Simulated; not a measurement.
# Pd4As8, r2SCAN: a self-consistent calculation at fixed positions

Program: an electronic-structure code (development build), plane waves with its own PAW datasets. The cell is strained, with displaced atoms. It was generated, and needn't be a real material.

## Input

Lengths are in Å, energies in eV and positions fractional. Keys for the starting density, mixing and convergence are left out.

```yaml
crystal:
  lattice:
    - [6.111187, -0.074806, 0.157629]
    - [-0.074806, 6.046453, 0.036302]
    - [0.157629, 0.036302, 5.771967]
  atoms:
    - { symbol: Pd, position: [0.048601, 0.008182, 0.944989] }
    - { symbol: Pd, position: [0.514992, 0.940563, 0.501182] }
    - { symbol: Pd, position: [0.462364, 0.480241, 0.987257] }
    - { symbol: Pd, position: [0.010351, 0.519204, 0.489502] }
    - { symbol: As, position: [0.384275, 0.345736, 0.359834] }
    - { symbol: As, position: [0.08617, 0.608719, 0.953451] }
    - { symbol: As, position: [0.886322, 0.127445, 0.643572] }
    - { symbol: As, position: [0.612881, 0.917518, 0.131676] }
    - { symbol: As, position: [0.605836, 0.593569, 0.65053] }
    - { symbol: As, position: [0.910423, 0.380878, 0.098414] }
    - { symbol: As, position: [0.15188, 0.908317, 0.420979] }
    - { symbol: As, position: [0.376367, 0.110033, 0.89481] }
kpoints:
  mp_grid: { grid: [3, 3, 3], shift: [0.5, 0.0, 0.0] }
magnetization:
  spin_polarized: false
scf:
  occupations: { method: fermi_dirac, width: 0.0316 }
  lower_state_search: "off"
hamiltonian:
  pseudopotentials: { kind: paw }
  xc: r2scan
basis:
  ecutwfc: 500
```

## Result

- Free energy: -66855.3946 eV per cell, -5571.2829 eV per atom (its zero depends on the PAW datasets)
- Energy extrapolated to zero smearing: -66855.3840 eV per cell
- Valence electrons: 192
- k-points at the start of the run: 14
- Spin: not polarised

Electrons near each atom are the smooth valence density's integral over a sphere (radii in Å: Pd 1.40, As 1.40). The spheres may overlap, only waves up to 11 Å⁻¹ are summed, and the values aren't ionic charges.

| Atom | Electrons |
|---|---|
| Pd 1 | 18.00 |
| Pd 2 | 17.84 |
| Pd 3 | 17.82 |
| Pd 4 | 17.41 |
| As 5 | 14.14 |
| As 6 | 14.95 |
| As 7 | 14.37 |
| As 8 | 14.30 |
| As 9 | 14.38 |
| As 10 | 14.87 |
| As 11 | 14.21 |
| As 12 | 14.74 |

Long-wave Fourier components of the smooth valence density, as the integral over the cell of the density times exp(-iG·r), in electrons:

| h k l | d, Å | Re | Im |
|---|---|---|---|
| 1 0 0 | 6.103 | 0.15 | -11.3 |
| 0 1 0 | 6.045 | 2.57 | -3.49 |
| 0 0 1 | 5.766 | 5.83 | 4.83 |
| 1 -1 0 | 4.350 | -3.22 | -0.22 |
| 1 0 1 | 4.307 | -1.21 | -1.35 |
| 1 1 0 | 4.242 | -6.58 | -5.27 |
| 0 1 1 | 4.200 | -5.91 | -4.74 |
| 0 1 -1 | 4.145 | -4.83 | -12.7 |
| 1 0 -1 | 4.084 | 8.37 | -9.28 |
| 1 -1 1 | 3.521 | 14.2 | 8.99 |
| 1 1 1 | 3.495 | 19.8 | 21.8 |
| 1 -1 -1 | 3.426 | 10.6 | -15.1 |
| 1 1 -1 | 3.344 | -0.25 | -8.27 |
| 2 0 0 | 3.052 | 56.0 | -4.12 |

This state isn't known to be the ground state.
